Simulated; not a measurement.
# Ga2Au2Se2, LDA with spin-orbit coupling: a self-consistent calculation at fixed positions

Program: an electronic-structure code (development build), plane waves with its own PAW datasets. The cell is a known structure type with other elements put in, at an estimated volume. It was generated, and needn't be a real material.

## Input

Lengths are in Å, energies in eV and positions fractional. Keys for the starting density, mixing and convergence are left out.

```yaml
crystal:
  lattice:
    - [2.95885, 3.684481, 0.0]
    - [2.95885, -3.684481, 0.0]
    - [0.0, 0.0, -6.120463]
  atoms:
    - { symbol: Ga, position: [0.373, 0.627, 0.75] }
    - { symbol: Ga, position: [0.627, 0.373, 0.25] }
    - { symbol: Au, position: [0.0, 0.0, 0.0] }
    - { symbol: Au, position: [0.0, 0.0, 0.5] }
    - { symbol: Se, position: [0.792, 0.208, 0.75] }
    - { symbol: Se, position: [0.208, 0.792, 0.25] }
kpoints:
  mp_grid: { grid: [4, 4, 3], shift: [0.5, 0.5, 0.5] }
magnetization:
  noncollinear: true
  spin_orbit: true
scf:
  occupations: { method: gaussian, width: 0.1009 }
hamiltonian:
  pseudopotentials: { kind: paw_fr }
  xc: lda
basis:
  ecutwfc: 420
```

## Result

- Free energy: -43980.2297 eV per cell, -7330.0383 eV per atom (its zero depends on the PAW datasets)
- Energy extrapolated to zero smearing: -43980.2266 eV per cell
- Valence electrons: 96
- k-points at the start of the run: 12
- Spin: spinor wavefunctions, with every site's spin moment under 0.01 μB

Electrons near each atom are the smooth valence density's integral over a sphere (radii in Å: Ga 1.40, Au 1.40, Se 1.40). The spheres may overlap, only waves up to 11 Å⁻¹ are summed, and the values aren't ionic charges.

| Atom | Electrons |
|---|---|
| Ga 1 | 11.59 |
| Ga 2 | 11.59 |
| Au 3 | 18.36 |
| Au 4 | 18.36 |
| Se 5 | 15.78 |
| Se 6 | 15.78 |

Long-wave Fourier components of the smooth valence density, as its integral over the cell times exp(-iG·r), in electrons:

| h k l | d, Å | Re | Im |
|---|---|---|---|
| 0 1 0 | 4.614 | 22.4 | 0.00 |
| 1 0 0 | 4.614 | 22.4 | 0.00 |
| 1 -1 0 | 3.684 | 5.60 | 0.00 |
| 0 1 1 | 3.684 | 9.29 | 0.00 |
| 0 1 -1 | 3.684 | -9.29 | 0.00 |
| 1 0 1 | 3.684 | -9.29 | 0.00 |
| 1 0 -1 | 3.684 | 9.29 | 0.00 |
| 1 -1 1 | 3.157 | -29.8 | 0.00 |
| 1 -1 -1 | 3.157 | 29.8 | 0.00 |
| 0 0 2 | 3.060 | -16.7 | 0.00 |
| 1 1 0 | 2.959 | 62.3 | 0.00 |
| 0 1 2 | 2.550 | 26.3 | 0.00 |
| 0 1 -2 | 2.550 | 26.3 | 0.00 |
| 1 0 2 | 2.550 | 26.3 | 0.00 |

This state isn't known to be the ground state.
